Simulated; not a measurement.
# PdMn3NCl4Os, a composed functional +U: a self-consistent calculation at fixed positions

Program: an electronic-structure code (development build), plane waves with its own PAW datasets. The cell is a stack of two films. It was generated, and needn't be a real material.

## Input

Lengths are in Å, energies in eV and positions fractional. Keys for the starting density, mixing and convergence are left out.

```yaml
crystal:
  lattice:
    - [5.378763, 0.104226, -0.174202]
    - [0.069073, 3.793757, -0.07296]
    - [-0.266006, -0.16811, 8.572585]
  atoms:
    - { symbol: Pd, position: [0.365003, 0.969117, 0.077094], spin: 1.0 }
    - { symbol: Mn, position: [0.888491, 0.923164, 0.069269], spin: 4.5 }
    - { symbol: Mn, position: [0.620243, 0.423159, 0.261936], spin: 4.5 }
    - { symbol: Mn, position: [0.090985, 0.338992, 0.236583], spin: 4.5 }
    - { symbol: "N", position: [0.867662, 0.449389, 0.064811] }
    - { symbol: Cl, position: [0.153588, 0.733329, 0.756298] }
    - { symbol: Cl, position: [0.504142, 0.707048, 0.58369] }
    - { symbol: Os, position: [0.307584, 0.292243, 0.681324], spin: 2.0 }
    - { symbol: Cl, position: [0.556724, 0.148238, 0.847788] }
    - { symbol: Cl, position: [0.037403, 0.225285, 0.490139] }
kpoints:
  mp_grid: { grid: [4, 5, 2], shift: [0.0, 0.0, 0.0] }
magnetization:
  spin_polarized: true
scf:
  occupations: { method: methfessel_paxton, width: 0.0178 }
hamiltonian:
  pseudopotentials: { kind: paw }
  xc: { exchange: { rpbe: 0.38, b88: 0.62 }, correlation: pbe }
  hubbard:
    projectors: all-electron-ortho-atomic
    sites:
      - { species: Mn, l: d, u_eff: 4.66 }
      - { species: Os, l: d, u_eff: 0.69 }
      - { species: Pd, l: d, u_eff: 0.51 }
basis:
  ecutwfc: 420
```

## Result

- Free energy: -34821.2514 eV per cell, -3482.1251 eV per atom (its zero depends on the PAW datasets)
- Energy extrapolated to zero smearing: -34821.2514 eV per cell
- Valence electrons: 112
- k-points at the start of the run: 22
- Spin: collinear
- Total spin moment of the cell: about 4.0 μB

Electrons near each atom are the smooth valence density's integral over a sphere (radii in Å: Pd 1.40, Mn 1.40, N 1.02, Cl 1.28, Os 1.40). The spheres may overlap, only waves up to 11 Å⁻¹ are summed, and the values aren't ionic charges. The spin moments are the program's own, from other spheres that don't overlap.

| Atom | Electrons | Spin moment, μB |
|---|---|---|
| Pd 1 | 17.40 | 0.01 |
| Mn 2 | 14.89 | 3.35 |
| Mn 3 | 13.91 | 4.16 |
| Mn 4 | 14.77 | -3.46 |
| N 5 | 5.02 | -0.11 |
| Cl 6 | 6.92 | -0.04 |
| Cl 7 | 6.52 | -0.01 |
| Os 8 | 16.32 | -0.20 |
| Cl 9 | 6.82 | -0.07 |
| Cl 10 | 6.56 | -0.03 |

Long-wave Fourier components of the smooth valence density, as its integral over the cell times exp(-iG·r), in electrons:

| h k l | d, Å | Re | Im |
|---|---|---|---|
| 0 0 1 | 8.555 | 18.3 | -16.1 |
| 1 0 0 | 5.368 | -2.63 | -14.2 |
| 1 0 -1 | 4.680 | -11.5 | 16.0 |
| 1 0 1 | 4.425 | 16.7 | -3.88 |
| 0 0 2 | 4.277 | -12.1 | -32.3 |
| 0 1 0 | 3.790 | 2.13 | -18.4 |
| 0 1 -1 | 3.514 | 26.3 | 3.00 |
| 1 0 -2 | 3.452 | 15.2 | 8.46 |
| 0 1 1 | 3.418 | 13.4 | 13.6 |
| 1 0 2 | 3.248 | -5.82 | 6.52 |
| 1 1 0 | 3.150 | -8.43 | -7.11 |
| 1 -1 0 | 3.045 | 6.71 | -3.96 |
| 1 1 -1 | 3.022 | 15.3 | 6.20 |
| 1 1 1 | 2.893 | -19.3 | -0.61 |

This state isn't known to be the ground state.
